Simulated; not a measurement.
# S6PdTa2, r2SCAN: a self-consistent calculation at fixed positions

Program: an electronic-structure code (development build), plane waves with its own PAW datasets. The cell matches entry 4344384 of the Crystallography Open Database, at 1.042 times its volume per atom.

## Input

Lengths are in Å, energies in eV and positions fractional. Keys for the starting density, mixing and convergence are left out.

```yaml
crystal:
  lattice:
    - [5.97399558, 1.65834509, 0.0]
    - [5.97399558, -1.65834509, 0.0]
    - [4.37989616, 0.0, -9.10888613]
  atoms:
    - { symbol: S, position: [0.01129, 0.01129, 0.75896] }
    - { symbol: S, position: [0.98871, 0.98871, 0.24104] }
    - { symbol: Pd, position: [0.0, 0.0, 0.0] }
    - { symbol: S, position: [0.78096, 0.78096, 0.12722] }
    - { symbol: S, position: [0.21904, 0.21904, 0.87278] }
    - { symbol: Ta, position: [0.31514, 0.31514, 0.29367] }
    - { symbol: Ta, position: [0.68486, 0.68486, 0.70633] }
    - { symbol: S, position: [0.34127, 0.34127, 0.53991] }
    - { symbol: S, position: [0.65873, 0.65873, 0.46009] }
kpoints:
  mp_grid: { grid: [6, 6, 2], shift: [0.5, 0.5, 0.5] }
magnetization:
  spin_polarized: true
scf:
  occupations: { method: fermi_dirac }
hamiltonian:
  pseudopotentials: { kind: paw }
  xc: r2scan
basis:
  ecutwfc: 500
```

## Result

- Free energy: -32317.9410 eV per cell, -3590.8823 eV per atom (its zero depends on the PAW datasets)
- Energy extrapolated to zero smearing: -32317.9214 eV per cell
- Valence electrons: 80
- k-points at the start of the run: 21
- Spin: collinear, with every site's spin moment under 0.01 μB

Electrons near each atom are the smooth valence density's integral over a sphere (radii in Å: S 1.32, Pd 1.40, Ta 1.40). The spheres may overlap, only waves up to 11 Å⁻¹ are summed, and the values aren't ionic charges.

| Atom | Electrons |
|---|---|
| S 1 | 5.39 |
| S 2 | 5.39 |
| Pd 3 | 17.45 |
| S 4 | 5.41 |
| S 5 | 5.41 |
| Ta 6 | 11.13 |
| Ta 7 | 11.13 |
| S 8 | 5.41 |
| S 9 | 5.41 |

Long-wave Fourier components of the smooth valence density, as its integral over the cell times exp(-iG·r), in electrons:

| h k l | d, Å | Re | Im |
|---|---|---|---|
| 0 0 1 | 9.109 | 8.24 | 0.00 |
| 1 1 1 | 5.885 | 34.4 | 0.00 |
| 1 1 0 | 5.384 | -1.52 | 0.00 |
| 1 1 2 | 4.595 | 14.4 | 0.00 |
| 0 0 2 | 4.554 | -2.26 | 0.00 |
| 1 1 -1 | 3.946 | 2.31 | 0.00 |
| 1 1 3 | 3.334 | -0.12 | 0.00 |
| 1 0 0 | 3.170 | 10.3 | 0.00 |
| 0 1 0 | 3.170 | 10.3 | 0.00 |
| 0 1 1 | 3.120 | 11.0 | 0.00 |
| 1 0 1 | 3.120 | 11.0 | 0.00 |
| 0 0 3 | 3.036 | 12.6 | 0.00 |
| 2 2 1 | 2.953 | 5.15 | 0.00 |
| 2 2 2 | 2.942 | 5.83 | 0.00 |

This state isn't known to be the ground state.
